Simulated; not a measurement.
# YRbS2, r2SCAN: a self-consistent calculation at fixed positions

Program: an electronic-structure code (development build), plane waves with its own PAW datasets. The cell is disordered. It was generated, and needn't be a real material.

## Input

Lengths are in Å, energies in eV and positions fractional. Keys for the starting density, mixing and convergence are left out.

```yaml
crystal:
  lattice:
    - [5.511559, 0.036135, 0.697271]
    - [-0.305159, 5.042354, 0.069376]
    - [0.740266, -0.203689, 4.104946]
  atoms:
    - { symbol: "Y", position: [0.280419, 0.369988, 0.501384] }
    - { symbol: Rb, position: [0.809411, 0.808721, 0.463654] }
    - { symbol: S, position: [0.824203, 0.29821, 0.042539] }
    - { symbol: S, position: [0.321176, 0.947497, 0.98402] }
kpoints:
  mp_grid: { grid: [4, 4, 5], shift: [0.0, 0.5, 0.0] }
magnetization:
  spin_polarized: false
scf:
  occupations: { method: fermi_dirac }
  lower_state_search: "off"
hamiltonian:
  pseudopotentials: { kind: paw }
  xc: r2scan
basis:
  ecutwfc: 500
```

## Result

- Free energy: -8954.2757 eV per cell, -2238.5689 eV per atom (its zero depends on the PAW datasets)
- Energy extrapolated to zero smearing: -8954.2754 eV per cell
- Valence electrons: 32
- k-points at the start of the run: 40
- Spin: not polarised

Electrons near each atom are the smooth valence density's integral over a sphere (radii in Å: Y 1.40, Rb 1.40, S 1.32). The spheres may overlap, only waves up to 11 Å⁻¹ are summed, and the values aren't ionic charges.

| Atom | Electrons |
|---|---|
| Y 1 | 8.54 |
| Rb 2 | 7.55 |
| S 3 | 5.27 |
| S 4 | 5.26 |

Long-wave Fourier components of the smooth valence density, as the integral over the cell of the density times exp(-iG·r), in electrons:

| h k l | d, Å | Re | Im |
|---|---|---|---|
| 1 0 0 | 5.297 | 1.09 | -1.53 |
| 0 1 0 | 5.043 | 0.13 | -2.56 |
| 0 0 1 | 3.983 | -4.27 | -1.85 |
| 1 0 1 | 3.767 | 1.73 | 0.24 |
| 1 -1 0 | 3.727 | 4.44 | 1.26 |
| 1 1 0 | 3.582 | -5.35 | 2.41 |
| 0 1 -1 | 3.175 | 3.89 | -1.91 |
| 1 -1 1 | 3.106 | -13.2 | -4.85 |
| 0 1 1 | 3.078 | 3.99 | -1.55 |
| 1 1 1 | 2.936 | 7.72 | -10.9 |
| 1 0 -1 | 2.808 | -2.00 | 1.78 |
| 2 0 0 | 2.649 | -9.19 | 7.23 |
| 2 0 1 | 2.589 | 4.98 | -0.25 |
| 0 2 0 | 2.521 | -2.66 | 8.54 |

This state isn't known to be the ground state.
